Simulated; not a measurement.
# W4Zn4O16, r2SCAN: a self-consistent calculation at fixed positions

Program: an electronic-structure code (development build), plane waves with its own PAW datasets. The cell is strained, with displaced atoms. It was generated, and needn't be a real material.

## Input

Lengths are in Å, energies in eV and positions fractional. Keys for the starting density, mixing and convergence are left out.

```yaml
crystal:
  lattice:
    - [4.863133, 0.047169, -4.99016]
    - [0.075482, 5.741166, 0.017911]
    - [4.781434, 0.076637, 5.015927]
  atoms:
    - { symbol: W, position: [0.378896, 0.187958, 0.624773], spin: 1.0 }
    - { symbol: W, position: [0.875178, 0.177371, 0.138876], spin: 1.0 }
    - { symbol: W, position: [0.116419, 0.821344, 0.875307], spin: 1.0 }
    - { symbol: W, position: [0.618018, 0.822421, 0.393238], spin: 1.0 }
    - { symbol: Zn, position: [0.118978, 0.675085, 0.37231], spin: 0.0 }
    - { symbol: Zn, position: [0.62129, 0.682351, 0.880639], spin: 0.0 }
    - { symbol: Zn, position: [0.369883, 0.34823, 0.119116], spin: 0.0 }
    - { symbol: Zn, position: [0.889356, 0.314389, 0.621417], spin: 0.0 }
    - { symbol: O, position: [0.138094, 0.099002, 0.083825], spin: 0.0 }
    - { symbol: O, position: [0.637357, 0.117788, 0.575182], spin: 0.0 }
    - { symbol: O, position: [0.127251, 0.090234, 0.673594], spin: 0.0 }
    - { symbol: O, position: [0.622402, 0.120748, 0.195722], spin: 0.0 }
    - { symbol: O, position: [0.359046, 0.898748, 0.432865], spin: 0.0 }
    - { symbol: O, position: [0.854879, 0.894783, 0.926001], spin: 0.0 }
    - { symbol: O, position: [0.374571, 0.891063, 0.828665], spin: 0.0 }
    - { symbol: O, position: [0.897315, 0.90802, 0.332399], spin: 0.0 }
    - { symbol: O, position: [0.413634, 0.376024, 0.837232], spin: 0.0 }
    - { symbol: O, position: [0.931303, 0.35786, 0.33067], spin: 0.0 }
    - { symbol: O, position: [0.33123, 0.386443, 0.433325], spin: 0.0 }
    - { symbol: O, position: [0.822369, 0.379016, 0.915053], spin: 0.0 }
    - { symbol: O, position: [0.068967, 0.624614, 0.673263], spin: 0.0 }
    - { symbol: O, position: [0.559393, 0.610393, 0.153767], spin: 0.0 }
    - { symbol: O, position: [0.179035, 0.625954, 0.079608], spin: 0.0 }
    - { symbol: O, position: [0.684988, 0.622679, 0.579221], spin: 0.0 }
kpoints:
  mp_grid: { grid: [3, 3, 3], shift: [0.0, 0.0, 0.0] }
magnetization:
  spin_polarized: true
scf:
  occupations: { method: tetrahedron }
hamiltonian:
  pseudopotentials: { kind: paw }
  xc: r2scan
total_charge: 1
basis:
  ecutwfc: 500
```

## Result

- Free energy: -64004.1289 eV per cell, -2666.8387 eV per atom (its zero depends on the PAW datasets)
- Valence electrons: 199
- k-points at the start of the run: 14
- Spin: collinear
- Total spin moment of the cell: about 0.9 μB

Electrons near each atom are the smooth valence density's integral over a sphere (radii in Å: W 1.40, Zn 1.40, O 0.95). The spheres may overlap, only waves up to 11 Å⁻¹ are summed, and the values aren't ionic charges. The spin moments are the program's own, from other spheres that don't overlap.

| Atom | Electrons | Spin moment, μB |
|---|---|---|
| W 1 | 13.54 | -0.01 |
| W 2 | 13.51 | -0.02 |
| W 3 | 13.36 | -0.01 |
| W 4 | 12.97 | -0.01 |
| Zn 5 | 11.19 | 0.01 |
| Zn 6 | 11.27 | 0.04 |
| Zn 7 | 11.37 | 0.03 |
| Zn 8 | 11.20 | 0.02 |
| O 9 | 5.73 | 0.09 |
| O 10 | 5.79 | 0.01 |
| O 11 | 5.83 | 0.04 |
| O 12 | 5.80 | 0.03 |
| O 13 | 5.77 | 0.02 |
| O 14 | 5.77 | 0.02 |
| O 15 | 5.79 | 0.08 |
| O 16 | 5.75 | 0.03 |
| O 17 | 5.73 | 0.04 |
| O 18 | 5.84 | 0.01 |
| O 19 | 5.81 | 0.01 |
| O 20 | 5.64 | 0.25 |
| O 21 | 5.74 | 0.03 |
| O 22 | 5.62 | 0.21 |
| O 23 | 5.77 | 0.08 |
| O 24 | 5.79 | 0.01 |

Long-wave Fourier components of the smooth valence density, as its integral over the cell times exp(-iG·r), in electrons:

| h k l | d, Å | Re | Im |
|---|---|---|---|
| 1 0 0 | 6.963 | 1.28 | -1.92 |
| 0 0 1 | 6.924 | -1.63 | 0.54 |
| 0 1 0 | 5.740 | 2.95 | -0.50 |
| 1 0 -1 | 5.003 | -1.33 | -0.12 |
| 1 0 1 | 4.821 | 8.88 | -2.43 |
| 0 1 1 | 4.469 | -4.97 | 2.89 |
| 1 1 0 | 4.461 | 4.25 | 1.80 |
| 1 -1 0 | 4.397 | 1.38 | 2.15 |
| 0 1 -1 | 4.370 | -0.84 | 1.96 |
| 1 -1 -1 | 3.783 | -4.73 | -0.99 |
| 1 1 -1 | 3.760 | 6.32 | 5.13 |
| 1 1 1 | 3.740 | 39.7 | -4.46 |
| 1 -1 1 | 3.645 | 41.7 | 1.45 |
| 2 0 0 | 3.481 | 2.03 | 1.33 |

This state isn't known to be the ground state.
